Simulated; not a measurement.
# Y2P2F8, a composed functional: a self-consistent calculation at fixed positions

Program: an electronic-structure code (development build), plane waves with its own PAW datasets. The cell is a known structure type with other elements put in, at an estimated volume. It was generated, and needn't be a real material.

## Input

Lengths are in Å, energies in eV and positions fractional. Keys for the starting density, mixing and convergence are left out.

```yaml
crystal:
  lattice:
    - [-3.656446, 3.656446, 3.197378]
    - [3.656446, -3.656446, 3.197378]
    - [3.656446, 3.656446, -3.197378]
  atoms:
    - { symbol: "Y", position: [0.875, 0.125, 0.75] }
    - { symbol: "Y", position: [0.125, 0.875, 0.25] }
    - { symbol: P, position: [0.625, 0.375, 0.25] }
    - { symbol: P, position: [0.375, 0.625, 0.75] }
    - { symbol: F, position: [0.6398, 0.2147, 0.4251] }
    - { symbol: F, position: [0.2147, 0.2896, 0.5749] }
    - { symbol: F, position: [0.2896, 0.2147, 0.0749] }
    - { symbol: F, position: [0.2147, 0.6398, 0.9251] }
    - { symbol: F, position: [0.3602, 0.7853, 0.5749] }
    - { symbol: F, position: [0.7853, 0.3602, 0.0749] }
    - { symbol: F, position: [0.7104, 0.7853, 0.9251] }
    - { symbol: F, position: [0.7853, 0.7104, 0.4251] }
kpoints:
  mp_grid: { grid: [4, 4, 4], shift: [0.0, 0.0, 0.0] }
magnetization:
  spin_polarized: false
scf:
  occupations: { method: fermi_dirac, width: 0.0223 }
  lower_state_search: "off"
hamiltonian:
  pseudopotentials: { kind: paw }
  xc:
    exchange: { pbe: { weight: 1.0, kappa: 0.726, mu: 0.1557 } }
    correlation: lda
basis:
  ecutwfc: 420
```

## Result

- Free energy: -15702.5698 eV per cell, -1308.5475 eV per atom (its zero depends on the PAW datasets)
- Energy extrapolated to zero smearing: -15702.5614 eV per cell
- Valence electrons: 88
- k-points at the start of the run: 13
- Spin: not polarised

Electrons near each atom are the smooth valence density's integral over a sphere (radii in Å: Y 1.40, P 1.39, F 0.96). The spheres may overlap, only waves up to 11 Å⁻¹ are summed, and the values aren't ionic charges.

| Atom | Electrons |
|---|---|
| Y 1 | 8.96 |
| Y 2 | 8.96 |
| P 3 | 8.24 |
| P 4 | 8.24 |
| F 5 | 6.84 |
| F 6 | 6.84 |
| F 7 | 6.84 |
| F 8 | 6.84 |
| F 9 | 6.84 |
| F 10 | 6.84 |
| F 11 | 6.84 |
| F 12 | 6.84 |

Long-wave Fourier components of the smooth valence density, as its integral over the cell times exp(-iG·r), in electrons:

| h k l | d, Å | Re | Im |
|---|---|---|---|
| 0 1 -1 | 4.814 | -0.94 | 0.00 |
| 1 0 0 | 4.814 | 0.94 | 0.00 |
| 0 1 0 | 4.814 | 0.94 | 0.00 |
| 1 0 -1 | 4.814 | 0.94 | 0.00 |
| 1 -1 1 | 3.656 | -27.0 | 0.00 |
| 1 -1 -1 | 3.656 | 27.0 | 0.00 |
| 0 1 1 | 2.912 | -7.06 | 0.00 |
| 0 1 -2 | 2.912 | 7.06 | 0.00 |
| 1 0 1 | 2.912 | 7.06 | 0.00 |
| 1 0 -2 | 2.912 | 7.06 | 0.00 |
| 1 -2 1 | 2.912 | 7.06 | 0.00 |
| 2 -1 0 | 2.912 | 7.06 | 0.00 |
| 1 -2 0 | 2.912 | 7.06 | 0.00 |
| 2 -1 -1 | 2.912 | -7.06 | 0.00 |

This state isn't known to be the ground state.
